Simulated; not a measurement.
# SeCs2Br6, PBEsol: a self-consistent calculation at fixed positions

Program: an electronic-structure code (development build), plane waves with its own PAW datasets. The cell is a known structure type with other elements put in, at an estimated volume. It was generated, and needn't be a real material.

## Input

Lengths are in Å, energies in eV and positions fractional. Keys for the starting density, mixing and convergence are left out.

```yaml
crystal:
  lattice:
    - [0.0, 5.319562, 5.319562]
    - [5.319562, 0.0, 5.319562]
    - [5.319562, 5.319562, 0.0]
  atoms:
    - { symbol: Se, position: [0.0, 0.0, 0.0] }
    - { symbol: Cs, position: [0.25, 0.25, 0.25] }
    - { symbol: Cs, position: [0.75, 0.75, 0.75] }
    - { symbol: Br, position: [0.76, 0.24, 0.24] }
    - { symbol: Br, position: [0.24, 0.76, 0.24] }
    - { symbol: Br, position: [0.24, 0.76, 0.76] }
    - { symbol: Br, position: [0.76, 0.24, 0.76] }
    - { symbol: Br, position: [0.24, 0.24, 0.76] }
    - { symbol: Br, position: [0.76, 0.76, 0.24] }
kpoints:
  mp_grid: { grid: [3, 3, 3], shift: [0.0, 0.0, 0.0] }
magnetization:
  spin_polarized: false
scf:
  occupations: { method: methfessel_paxton, width: 0.1809 }
  lower_state_search: "off"
hamiltonian:
  pseudopotentials: { kind: paw }
  xc: pbesol
basis:
  ecutwfc: 420
```

## Result

- Free energy: -33023.4958 eV per cell, -3669.2773 eV per atom (its zero depends on the PAW datasets)
- Energy extrapolated to zero smearing: -33023.4958 eV per cell
- Valence electrons: 76
- k-points at the start of the run: 4
- Spin: not polarised

Electrons near each atom are the smooth valence density's integral over a sphere (radii in Å: Se 1.40, Cs 1.40, Br 1.40). The spheres may overlap, only waves up to 11 Å⁻¹ are summed, and the values aren't ionic charges.

| Atom | Electrons |
|---|---|
| Se 1 | 14.81 |
| Cs 2 | 6.69 |
| Cs 3 | 6.69 |
| Br 4 | 6.04 |
| Br 5 | 6.04 |
| Br 6 | 6.04 |
| Br 7 | 6.04 |
| Br 8 | 6.04 |
| Br 9 | 6.04 |

Long-wave Fourier components of the smooth valence density, as its integral over the cell times exp(-iG·r), in electrons:

| h k l | d, Å | Re | Im |
|---|---|---|---|
| 0 0 1 | 6.143 | 16.3 | 0.00 |
| 0 1 0 | 6.143 | 16.3 | 0.00 |
| 1 0 0 | 6.143 | 16.3 | 0.00 |
| 1 1 1 | 6.143 | 16.3 | 0.00 |
| 0 1 1 | 5.320 | 12.1 | 0.00 |
| 1 0 1 | 5.320 | 12.1 | 0.00 |
| 1 1 0 | 5.320 | 12.1 | 0.00 |
| 0 1 -1 | 3.761 | 12.7 | 0.00 |
| 1 0 -1 | 3.761 | 12.7 | 0.00 |
| 1 1 2 | 3.761 | 12.7 | 0.00 |
| 1 2 1 | 3.761 | 12.7 | 0.00 |
| 1 -1 0 | 3.761 | 12.7 | 0.00 |
| 2 1 1 | 3.761 | 12.7 | 0.00 |
| 0 1 2 | 3.208 | 10.7 | 0.00 |

This state isn't known to be the ground state.
